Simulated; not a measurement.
# Y2P2O8, r2SCAN: a self-consistent calculation at fixed positions

Program: an electronic-structure code (development build), plane waves with its own PAW datasets. The cell matches entry 1011143 of the Crystallography Open Database, at 0.983 times its volume per atom.

## Input

Lengths are in Å, energies in eV and positions fractional. Keys for the starting density, mixing and convergence are left out.

```yaml
crystal:
  lattice:
    - [-3.41110207, 3.41110207, 3.06909708]
    - [3.41110207, -3.41110207, 3.06909708]
    - [3.41110207, 3.41110207, -3.06909708]
  atoms:
    - { symbol: "Y", position: [0.0, 0.0, 0.0] }
    - { symbol: "Y", position: [0.75, 0.25, 0.5] }
    - { symbol: P, position: [0.5, 0.5, 0.0] }
    - { symbol: P, position: [0.25, 0.75, 0.5] }
    - { symbol: O, position: [0.481, 0.304, 0.177] }
    - { symbol: O, position: [0.054, 0.377, 0.323] }
    - { symbol: O, position: [0.127, 0.304, 0.823] }
    - { symbol: O, position: [0.054, 0.731, 0.677] }
    - { symbol: O, position: [0.269, 0.946, 0.323] }
    - { symbol: O, position: [0.696, 0.519, 0.823] }
    - { symbol: O, position: [0.623, 0.946, 0.677] }
    - { symbol: O, position: [0.696, 0.873, 0.177] }
kpoints:
  mp_grid: { grid: [4, 4, 4], shift: [0.0, 0.0, 0.0] }
magnetization:
  spin_polarized: false
scf:
  occupations: { method: fermi_dirac }
  lower_state_search: "off"
hamiltonian:
  pseudopotentials: { kind: paw }
  xc: r2scan
basis:
  ecutwfc: 500
```

## Result

- Free energy: -13799.7238 eV per cell, -1149.9770 eV per atom (its zero depends on the PAW datasets)
- Energy extrapolated to zero smearing: -13799.7238 eV per cell
- Valence electrons: 80
- k-points at the start of the run: 13
- Spin: not polarised

Electrons near each atom are the smooth valence density's integral over a sphere (radii in Å: Y 1.40, P 1.39, O 0.95). The spheres may overlap, only waves up to 11 Å⁻¹ are summed, and the values aren't ionic charges.

| Atom | Electrons |
|---|---|
| Y 1 | 9.25 |
| Y 2 | 9.25 |
| P 3 | 6.84 |
| P 4 | 6.84 |
| O 5 | 5.82 |
| O 6 | 5.82 |
| O 7 | 5.82 |
| O 8 | 5.82 |
| O 9 | 5.82 |
| O 10 | 5.82 |
| O 11 | 5.82 |
| O 12 | 5.82 |

Long-wave Fourier components of the smooth valence density, as its integral over the cell times exp(-iG·r), in electrons:

| h k l | d, Å | Re | Im |
|---|---|---|---|
| 0 1 0 | 4.563 | 5.22 | -5.22 |
| 0 1 -1 | 4.563 | 5.22 | 5.22 |
| 1 0 0 | 4.563 | 5.22 | 5.22 |
| 1 0 -1 | 4.563 | 5.22 | -5.22 |
| 1 -1 1 | 3.411 | 23.3 | 0.00 |
| 1 -1 -1 | 3.411 | 23.3 | 0.00 |
| 0 1 1 | 2.732 | -4.28 | -4.28 |
| 0 1 -2 | 2.732 | -4.28 | 4.28 |
| 1 0 1 | 2.732 | -4.28 | 4.28 |
| 1 0 -2 | 2.732 | -4.28 | -4.28 |
| 1 -2 0 | 2.732 | -4.28 | 4.28 |
| 1 -2 1 | 2.732 | -4.28 | -4.28 |
| 2 -1 0 | 2.732 | -4.28 | 4.28 |
| 2 -1 -1 | 2.732 | -4.28 | -4.28 |

This state isn't known to be the ground state.
